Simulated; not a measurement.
# Ca4H4Br4, PBEsol: a self-consistent calculation at fixed positions

Program: an electronic-structure code (development build), plane waves with its own PAW datasets. The cell is a slab in vacuum. It was generated, and needn't be a real material.

## Input

Lengths are in Å, energies in eV and positions fractional. Keys for the starting density, mixing and convergence are left out.

```yaml
crystal:
  lattice:
    - [3.674189, 0.0, 0.0]
    - [0.072245, 8.549331, 0.0]
    - [0.0, 0.0, 23.24618641]
  atoms:
    - { symbol: Ca, position: [0.503193, 0.239656, 0.41549874] }
    - { symbol: Ca, position: [0.458967, 0.435435, 0.55968662] }
    - { symbol: Ca, position: [0.994631, 0.90043, 0.39046917] }
    - { symbol: Ca, position: [0.983944, 0.131095, 0.52491384] }
    - { symbol: H, position: [0.943357, 0.11092, 0.43589209] }
    - { symbol: H, position: [0.977012, 0.337014, 0.58107272] }
    - { symbol: H, position: [0.50573, 0.012235, 0.36565137] }
    - { symbol: H, position: [0.460757, 0.236647, 0.5099975] }
    - { symbol: Br, position: [0.50304, 0.861071, 0.48468058] }
    - { symbol: Br, position: [0.478258, 0.061858, 0.63434863] }
    - { symbol: Br, position: [0.972096, 0.491669, 0.46338974] }
    - { symbol: Br, position: [0.976096, 0.70743, 0.60481668] }
kpoints:
  mp_grid: { grid: [5, 2, 1], shift: [0.5, 0.0, 0.0] }
magnetization:
  spin_polarized: false
scf:
  occupations: { method: fermi_dirac, width: 0.0636 }
  lower_state_search: "off"
hamiltonian:
  pseudopotentials: { kind: paw }
  xc: pbesol
efield:
  axis: 3
  dipole_correction: true
basis:
  ecutwfc: 420
```

## Result

- Free energy: -18193.7438 eV per cell, -1516.1453 eV per atom (its zero depends on the PAW datasets)
- Energy extrapolated to zero smearing: -18193.7064 eV per cell
- Valence electrons: 72
- k-points at the start of the run: 6
- Spin: not polarised

Electrons near each atom are the smooth valence density's integral over a sphere (radii in Å: Ca 1.40, H 0.66, Br 1.40). The spheres may overlap, only waves up to 11 Å⁻¹ are summed, and the values aren't ionic charges.

| Atom | Electrons |
|---|---|
| Ca 1 | 8.52 |
| Ca 2 | 8.54 |
| Ca 3 | 8.52 |
| Ca 4 | 8.59 |
| H 5 | 0.71 |
| H 6 | 0.68 |
| H 7 | 0.66 |
| H 8 | 0.72 |
| Br 9 | 6.08 |
| Br 10 | 5.92 |
| Br 11 | 6.10 |
| Br 12 | 5.97 |

Long-wave Fourier components of the smooth valence density, as the integral over the cell of the density times exp(-iG·r), in electrons:

| h k l | d, Å | Re | Im |
|---|---|---|---|
| 0 0 1 | 23.246 | -62.1 | 0.64 |
| 0 0 2 | 11.623 | 37.7 | -0.10 |
| 0 1 0 | 8.549 | 9.03 | -8.27 |
| 0 1 1 | 8.024 | -6.25 | 4.29 |
| 0 1 -1 | 8.024 | -5.62 | 12.0 |
| 0 0 3 | 7.749 | -11.1 | -1.36 |
| 0 1 2 | 6.887 | -0.32 | -0.63 |
| 0 1 -2 | 6.887 | -1.61 | -14.6 |
| 0 0 4 | 5.811 | -6.80 | 1.94 |
| 0 1 3 | 5.741 | 5.79 | -1.79 |
| 0 1 -3 | 5.741 | 7.05 | 14.7 |
| 0 1 4 | 4.806 | -6.76 | 2.26 |
| 0 1 -4 | 4.806 | -6.08 | -11.0 |
| 0 0 5 | 4.649 | 12.3 | -0.04 |

This state isn't known to be the ground state.
